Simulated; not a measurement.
# S2YbNa, a composed functional: a self-consistent calculation at fixed positions

Program: an electronic-structure code (development build), plane waves with its own PAW datasets. The cell matches entry 1537918 of the Crystallography Open Database, at 1.039 times its volume per atom.

## Input

Lengths are in Å, energies in eV and positions fractional. Keys for the starting density, mixing and convergence are left out.

```yaml
crystal:
  lattice:
    - [1.98028632, 1.14331907, 6.7528979]
    - [-1.98028632, 1.14331907, 6.7528979]
    - [0.0, -2.28663813, 6.7528979]
  atoms:
    - { symbol: S, position: [0.26, 0.26, 0.26] }
    - { symbol: S, position: [0.74, 0.74, 0.74] }
    - { symbol: Yb, position: [0.0, 0.0, 0.0], spin: 1.0 }
    - { symbol: Na, position: [0.5, 0.5, 0.5] }
kpoints:
  mp_grid: { grid: [5, 5, 5], shift: [0, 0, 0] }
magnetization:
  spin_polarized: true
scf:
  occupations: { method: fermi_dirac }
hamiltonian:
  pseudopotentials: { kind: paw }
  xc:
    exchange: pbe
    correlation: pbe
    exx: [{ coeff: 0.361, omega: 0.505 }, { coeff: 0.09 }]
basis:
  ecutwfc: 420
```

## Result

- Free energy: -17092.5797 eV per cell, -4273.1449 eV per atom (its zero depends on the PAW datasets)
- Energy extrapolated to zero smearing: -17092.5797 eV per cell
- Valence electrons: 45
- k-points at the start of the run: 19
- Spin: collinear
- Total spin moment of the cell: about 1.0 μB

Electrons near each atom are the smooth valence density's integral over a sphere (radii in Å: S 1.32, Yb 1.40, Na 1.40). The spheres may overlap, only waves up to 11 Å⁻¹ are summed, and the values aren't ionic charges. The spin moments are the program's own, from other spheres that don't overlap.

| Atom | Electrons | Spin moment, μB |
|---|---|---|
| S 1 | 5.43 | 0.00 |
| S 2 | 5.43 | 0.00 |
| Yb 3 | 21.78 | 0.99 |
| Na 4 | 8.22 | 0.00 |

Long-wave Fourier components of the smooth valence density, as the integral over the cell of the density times exp(-iG·r), in electrons:

| h k l | d, Å | Re | Im |
|---|---|---|---|
| 1 1 1 | 6.753 | 15.4 | 0.00 |
| 0 0 1 | 3.382 | 9.89 | 0.00 |
| 0 1 0 | 3.382 | 9.89 | 0.00 |
| 1 0 0 | 3.382 | 9.89 | 0.00 |
| 2 2 2 | 3.376 | 18.2 | 0.00 |
| 0 1 1 | 3.249 | 17.7 | 0.00 |
| 1 0 1 | 3.249 | 17.7 | 0.00 |
| 1 1 0 | 3.249 | 17.7 | 0.00 |
| 1 1 2 | 2.840 | 26.9 | 0.00 |
| 1 2 1 | 2.840 | 26.9 | 0.00 |
| 2 1 1 | 2.840 | 26.9 | 0.00 |
| 1 2 2 | 2.618 | 7.27 | 0.00 |
| 2 1 2 | 2.618 | 7.27 | 0.00 |
| 2 2 1 | 2.618 | 7.27 | 0.00 |

This state isn't known to be the ground state.
